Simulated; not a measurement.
# Be2Co2, r2SCAN: a self-consistent calculation at fixed positions

Program: an electronic-structure code (development build), plane waves with its own PAW datasets. The cell is strained, with displaced atoms. It was generated, and needn't be a real material.

## Input

Lengths are in Å, energies in eV and positions fractional. Keys for the starting density, mixing and convergence are left out.

```yaml
crystal:
  lattice:
    - [5.186691, 0.031044, -0.0173]
    - [0.015522, 2.608699, -0.012169]
    - [-0.00865, -0.012169, 2.598513]
  atoms:
    - { symbol: Be, position: [0.033858, 0.065731, 0.030072] }
    - { symbol: Be, position: [0.503144, 0.989633, 0.933844] }
    - { symbol: Co, position: [0.25325, 0.527815, 0.50223] }
    - { symbol: Co, position: [0.771359, 0.505289, 0.501205] }
kpoints:
  mp_grid: { grid: [4, 7, 7], shift: [0.0, 0.0, 0.0] }
magnetization:
  spin_polarized: false
scf:
  occupations: { method: fermi_dirac }
  lower_state_search: "off"
hamiltonian:
  pseudopotentials: { kind: paw }
  xc: r2scan
basis:
  ecutwfc: 500
```

## Result

- Free energy: -10450.1536 eV per cell, -2612.5384 eV per atom (its zero depends on the PAW datasets)
- Energy extrapolated to zero smearing: -10450.0940 eV per cell
- Valence electrons: 38
- k-points at the start of the run: 99
- Spin: not polarised

Electrons near each atom are the smooth valence density's integral over a sphere (radii in Å: Be 1.31, Co 1.39). The spheres may overlap, only waves up to 11 Å⁻¹ are summed, and the values aren't ionic charges.

| Atom | Electrons |
|---|---|
| Be 1 | 2.81 |
| Be 2 | 2.58 |
| Co 3 | 17.34 |
| Co 4 | 17.09 |

Long-wave Fourier components of the smooth valence density, as its integral over the cell times exp(-iG·r), in electrons:

| h k l | d, Å | Re | Im |
|---|---|---|---|
| 1 0 0 | 5.186 | 1.71 | -0.41 |
| 0 1 0 | 2.608 | -22.4 | 2.26 |
| 0 0 1 | 2.598 | -22.5 | 0.36 |
| 2 0 0 | 2.593 | -22.0 | 3.36 |
| 1 1 0 | 2.341 | 0.25 | -0.25 |
| 1 0 -1 | 2.329 | -1.26 | 0.21 |
| 1 -1 0 | 2.319 | -2.74 | 0.02 |
| 1 0 1 | 2.317 | -1.14 | -0.12 |
| 2 1 0 | 1.850 | 17.1 | -4.54 |
| 0 1 -1 | 1.849 | 17.6 | -1.65 |
| 2 0 -1 | 1.842 | 17.4 | -2.51 |
| 0 1 1 | 1.832 | 17.4 | -2.01 |
| 2 0 1 | 1.829 | 17.2 | -2.87 |
| 2 -1 0 | 1.828 | 17.2 | -0.87 |

This state isn't known to be the ground state.
